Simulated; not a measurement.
# Ce4Bi2O4, revPBE: a self-consistent calculation at fixed positions

Program: an electronic-structure code (development build), plane waves with its own PAW datasets. The cell is a slab in vacuum. It was generated, and needn't be a real material.

## Input

Lengths are in Å, energies in eV and positions fractional. Keys for the starting density, mixing and convergence are left out.

```yaml
crystal:
  lattice:
    - [3.991373, 0.0, 0.0]
    - [0.003568, 4.002839, 0.0]
    - [0.0, 0.0, 28.51391301]
  atoms:
    - { symbol: Ce, position: [0.419746, 0.44167, 0.29810009] }
    - { symbol: Ce, position: [0.886245, 0.858863, 0.53406217] }
    - { symbol: Ce, position: [0.936977, 0.856034, 0.38977811] }
    - { symbol: Ce, position: [0.443706, 0.384026, 0.62438921] }
    - { symbol: Bi, position: [0.454663, 0.413471, 0.46762013] }
    - { symbol: Bi, position: [0.948568, 0.905721, 0.70189991] }
    - { symbol: O, position: [0.401688, 0.911953, 0.3497445] }
    - { symbol: O, position: [0.970461, 0.35568, 0.58095207] }
    - { symbol: O, position: [0.942594, 0.394528, 0.35679253] }
    - { symbol: O, position: [0.429181, 0.862369, 0.58327717] }
kpoints:
  mp_grid: { grid: [5, 5, 1], shift: [0.5, 0.0, 0.0] }
magnetization:
  spin_polarized: false
scf:
  occupations: { method: fermi_dirac }
  lower_state_search: "off"
hamiltonian:
  pseudopotentials: { kind: paw }
  xc: revpbe
efield:
  axis: 3
  dipole_correction: true
basis:
  ecutwfc: 420
```

## Result

- Free energy: -53432.5709 eV per cell, -5343.2571 eV per atom (its zero depends on the PAW datasets)
- Energy extrapolated to zero smearing: -53432.1911 eV per cell
- Valence electrons: 102
- k-points at the start of the run: 13
- Spin: not polarised

Electrons near each atom are the smooth valence density's integral over a sphere (radii in Å: Ce 1.40, Bi 1.40, O 0.95). The spheres may overlap, only waves up to 11 Å⁻¹ are summed, and the values aren't ionic charges.

| Atom | Electrons |
|---|---|
| Ce 1 | 9.26 |
| Ce 2 | 9.34 |
| Ce 3 | 9.56 |
| Ce 4 | 9.37 |
| Bi 5 | 12.99 |
| Bi 6 | 12.75 |
| O 7 | 5.68 |
| O 8 | 5.67 |
| O 9 | 5.71 |
| O 10 | 5.69 |

Long-wave Fourier components of the smooth valence density, as its integral over the cell times exp(-iG·r), in electrons:

| h k l | d, Å | Re | Im |
|---|---|---|---|
| 0 0 1 | 28.514 | -69.3 | -0.43 |
| 0 0 2 | 14.257 | 7.50 | 0.33 |
| 0 0 3 | 9.505 | 22.7 | 2.06 |
| 0 0 4 | 7.128 | -10.6 | -7.35 |
| 0 0 5 | 5.703 | -6.42 | 11.2 |
| 0 0 6 | 4.752 | 3.54 | -6.73 |
| 0 0 7 | 4.073 | 6.09 | -6.36 |
| 0 1 0 | 4.003 | -2.61 | 3.50 |
| 1 0 0 | 3.991 | 0.17 | -0.55 |
| 0 1 1 | 3.964 | 0.46 | 8.88 |
| 0 1 -1 | 3.964 | 7.59 | -11.3 |
| 1 0 1 | 3.953 | -2.32 | 8.97 |
| 1 0 -1 | 3.953 | 6.96 | -9.16 |
| 0 1 2 | 3.854 | -6.14 | -6.79 |

This state isn't known to be the ground state.
